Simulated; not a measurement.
# CoBr2, a composed functional: a self-consistent calculation at fixed positions

Program: an electronic-structure code (development build), plane waves with its own PAW datasets. The cell is a slab in vacuum. It was generated, and needn't be a real material.

## Input

Lengths are in Å, energies in eV and positions fractional. Keys for the starting density, mixing and convergence are left out.

```yaml
crystal:
  lattice:
    - [3.672332, 0.0, 0.0]
    - [-0.042948, -5.996034, 0.0]
    - [0.0, 0.0, 19.02589992]
  atoms:
    - { symbol: Co, position: [0.115245, 0.003782, 0.44675942] }
    - { symbol: Br, position: [0.574257, 0.2711, 0.48693441] }
    - { symbol: Br, position: [0.120946, 0.765961, 0.55324058] }
kpoints:
  mp_grid: { grid: [5, 3, 1], shift: [0.5, 0.5, 0.0] }
magnetization:
  spin_polarized: false
scf:
  occupations: { method: cold, width: 0.2756 }
  lower_state_search: "off"
hamiltonian:
  pseudopotentials: { kind: paw }
  xc: { exchange: { slater: 0.74, rpw86: 0.26 }, correlation: pbe }
efield:
  axis: 3
  dipole_correction: true
  amplitude: -0.031
basis:
  ecutwfc: 420
```

## Result

- Free energy: -10454.5433 eV per cell, -3484.8478 eV per atom (its zero depends on the PAW datasets)
- Energy extrapolated to zero smearing: -10454.5348 eV per cell
- Valence electrons: 31
- k-points at the start of the run: 8
- Spin: not polarised

Electrons near each atom are the smooth valence density's integral over a sphere (radii in Å: Co 1.39, Br 1.40). The spheres may overlap, only waves up to 11 Å⁻¹ are summed, and the values aren't ionic charges.

| Atom | Electrons |
|---|---|
| Co 1 | 16.05 |
| Br 2 | 5.92 |
| Br 3 | 5.89 |

Long-wave Fourier components of the smooth valence density, as the integral over the cell of the density times exp(-iG·r), in electrons:

| h k l | d, Å | Re | Im |
|---|---|---|---|
| 0 0 1 | 19.026 | -29.2 | -3.77 |
| 0 0 2 | 9.513 | 24.2 | 7.13 |
| 0 0 3 | 6.342 | -17.1 | -9.70 |
| 0 1 0 | 5.996 | 15.3 | -0.35 |
| 0 1 1 | 5.719 | -16.7 | -4.12 |
| 0 1 -1 | 5.719 | -11.9 | 5.30 |
| 0 1 2 | 5.072 | 15.8 | 7.49 |
| 0 1 -2 | 5.072 | 7.29 | -9.97 |
| 0 0 4 | 4.756 | 9.29 | 11.2 |
| 0 1 3 | 4.357 | -12.8 | -9.48 |
| 0 1 -3 | 4.357 | -2.22 | 13.5 |
| 0 0 5 | 3.805 | -1.95 | -11.4 |
| 0 1 4 | 3.726 | 8.28 | 10.1 |
| 0 1 -4 | 3.726 | -2.52 | -15.4 |

This state isn't known to be the ground state. Spin polarisation was switched off, and a magnetic state may lie much lower.
